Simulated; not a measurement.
# Sb4Pd2O8, a composed functional: a self-consistent calculation at fixed positions

Program: an electronic-structure code (development build), plane waves with its own PAW datasets. The cell is a known structure type with other elements put in, at an estimated volume. It was generated, and needn't be a real material.

## Input

Lengths are in Å, energies in eV and positions fractional. Keys for the starting density, mixing and convergence are left out.

```yaml
crystal:
  lattice:
    - [0.0, 0.0, 5.866673]
    - [4.280616, -4.280616, 2.933336]
    - [4.280616, 4.280616, -2.933336]
  atoms:
    - { symbol: Sb, position: [0.3222, 0.8556, 0.5] }
    - { symbol: Sb, position: [0.1778, 0.5, 0.8556] }
    - { symbol: Sb, position: [0.6778, 0.1444, 0.5] }
    - { symbol: Sb, position: [0.8222, 0.5, 0.1444] }
    - { symbol: Pd, position: [0.1699, 0.0, 0.0] }
    - { symbol: Pd, position: [0.6699, 0.0, 0.0] }
    - { symbol: O, position: [0.248, 0.112, 0.308] }
    - { symbol: O, position: [0.36, 0.692, 0.112] }
    - { symbol: O, position: [0.052, 0.888, 0.692] }
    - { symbol: O, position: [0.94, 0.308, 0.888] }
    - { symbol: O, position: [0.748, 0.692, 0.888] }
    - { symbol: O, position: [0.86, 0.888, 0.308] }
    - { symbol: O, position: [0.552, 0.308, 0.112] }
    - { symbol: O, position: [0.44, 0.112, 0.692] }
kpoints:
  mp_grid: { grid: [4, 3, 3], shift: [0.5, 0.0, 0.0] }
magnetization:
  spin_polarized: false
scf:
  occupations: { method: fermi_dirac, width: 0.0341 }
  lower_state_search: "off"
hamiltonian:
  pseudopotentials: { kind: paw }
  xc: { exchange: { b88: 0.42, slater: 0.58 }, correlation: pbe }
basis:
  ecutwfc: 420
```

## Result

- Free energy: -43686.8774 eV per cell, -3120.4912 eV per atom (its zero depends on the PAW datasets)
- Energy extrapolated to zero smearing: -43686.8752 eV per cell
- Valence electrons: 144
- k-points at the start of the run: 12
- Spin: not polarised

Electrons near each atom are the smooth valence density's integral over a sphere (radii in Å: Sb 1.40, Pd 1.40, O 0.95). The spheres may overlap, only waves up to 11 Å⁻¹ are summed, and the values aren't ionic charges.

| Atom | Electrons |
|---|---|
| Sb 1 | 12.94 |
| Sb 2 | 12.94 |
| Sb 3 | 12.94 |
| Sb 4 | 12.94 |
| Pd 5 | 17.83 |
| Pd 6 | 17.83 |
| O 7 | 5.60 |
| O 8 | 5.60 |
| O 9 | 5.60 |
| O 10 | 5.60 |
| O 11 | 5.60 |
| O 12 | 5.60 |
| O 13 | 5.60 |
| O 14 | 5.60 |

Long-wave Fourier components of the smooth valence density, as its integral over the cell times exp(-iG·r), in electrons:

| h k l | d, Å | Re | Im |
|---|---|---|---|
| 0 0 1 | 6.054 | 31.3 | 0.00 |
| 0 1 0 | 6.054 | 31.3 | 0.00 |
| 0 1 1 | 4.281 | -9.69 | 0.00 |
| 0 1 -1 | 4.281 | -9.69 | 0.00 |
| 1 0 1 | 3.206 | 19.3 | 9.56 |
| 1 1 1 | 3.206 | -19.3 | -9.56 |
| 1 -1 0 | 3.206 | -19.3 | -9.56 |
| 1 -1 -1 | 3.206 | 19.3 | 9.56 |
| 1 0 -2 | 3.206 | -19.3 | -9.56 |
| 1 1 -2 | 3.206 | 19.3 | 9.56 |
| 1 2 0 | 3.206 | 19.3 | 9.56 |
| 1 2 -1 | 3.206 | -19.3 | -9.56 |
| 0 0 2 | 3.027 | 26.2 | 0.00 |
| 0 2 0 | 3.027 | 26.2 | 0.00 |

This state isn't known to be the ground state.
